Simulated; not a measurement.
# Lu2Ta4, r2SCAN: a self-consistent calculation at fixed positions

Program: an electronic-structure code (development build), plane waves with its own PAW datasets. The cell is a known structure type with other elements put in, at an estimated volume. It was generated, and needn't be a real material.

## Input

Lengths are in Å, energies in eV and positions fractional. Keys for the starting density, mixing and convergence are left out.

```yaml
crystal:
  lattice:
    - [0.0, 3.844934, 3.844934]
    - [3.844934, 0.0, 3.844934]
    - [3.844934, 3.844934, 0.0]
  atoms:
    - { symbol: Lu, position: [0.0, 0.0, 0.0] }
    - { symbol: Lu, position: [0.25, 0.25, 0.25] }
    - { symbol: Ta, position: [0.625, 0.625, 0.625] }
    - { symbol: Ta, position: [0.125, 0.625, 0.625] }
    - { symbol: Ta, position: [0.625, 0.625, 0.125] }
    - { symbol: Ta, position: [0.625, 0.125, 0.625] }
kpoints:
  mp_grid: { grid: [4, 4, 4], shift: [0.0, 0.0, 0.0] }
magnetization:
  spin_polarized: false
scf:
  occupations: { method: fermi_dirac }
  lower_state_search: "off"
hamiltonian:
  pseudopotentials: { kind: paw }
  xc: r2scan
basis:
  ecutwfc: 500
```

## Result

- Free energy: -69262.4144 eV per cell, -11543.7357 eV per atom (its zero depends on the PAW datasets)
- Energy extrapolated to zero smearing: -69262.2261 eV per cell
- Valence electrons: 102
- k-points at the start of the run: 8
- Spin: not polarised

Electrons near each atom are the smooth valence density's integral over a sphere (radii in Å: Lu 1.40, Ta 1.40). The spheres may overlap, only waves up to 11 Å⁻¹ are summed, and the values aren't ionic charges.

| Atom | Electrons |
|---|---|
| Lu 1 | 23.07 |
| Lu 2 | 23.07 |
| Ta 3 | 11.64 |
| Ta 4 | 11.64 |
| Ta 5 | 11.64 |
| Ta 6 | 11.64 |

Long-wave Fourier components of the smooth valence density, as its integral over the cell times exp(-iG·r), in electrons:

| h k l | d, Å | Re | Im |
|---|---|---|---|
| 0 1 0 | 4.440 | 7.35 | -7.35 |
| 1 0 0 | 4.440 | 7.35 | -7.35 |
| 1 1 1 | 4.440 | 7.35 | 7.35 |
| 0 0 1 | 4.440 | 7.35 | -7.35 |
| 1 -1 0 | 2.719 | 32.4 | 0.00 |
| 1 2 1 | 2.719 | 32.4 | 0.00 |
| 2 1 1 | 2.719 | 32.4 | 0.00 |
| 0 1 -1 | 2.719 | 32.4 | 0.00 |
| 1 0 -1 | 2.719 | 32.4 | 0.00 |
| 1 1 2 | 2.719 | 32.4 | 0.00 |
| 0 2 1 | 2.319 | 20.8 | 20.8 |
| 2 0 1 | 2.319 | 20.8 | 20.8 |
| 1 1 -1 | 2.319 | 20.8 | -20.8 |
| 1 2 0 | 2.319 | 20.8 | 20.8 |

This state isn't known to be the ground state.
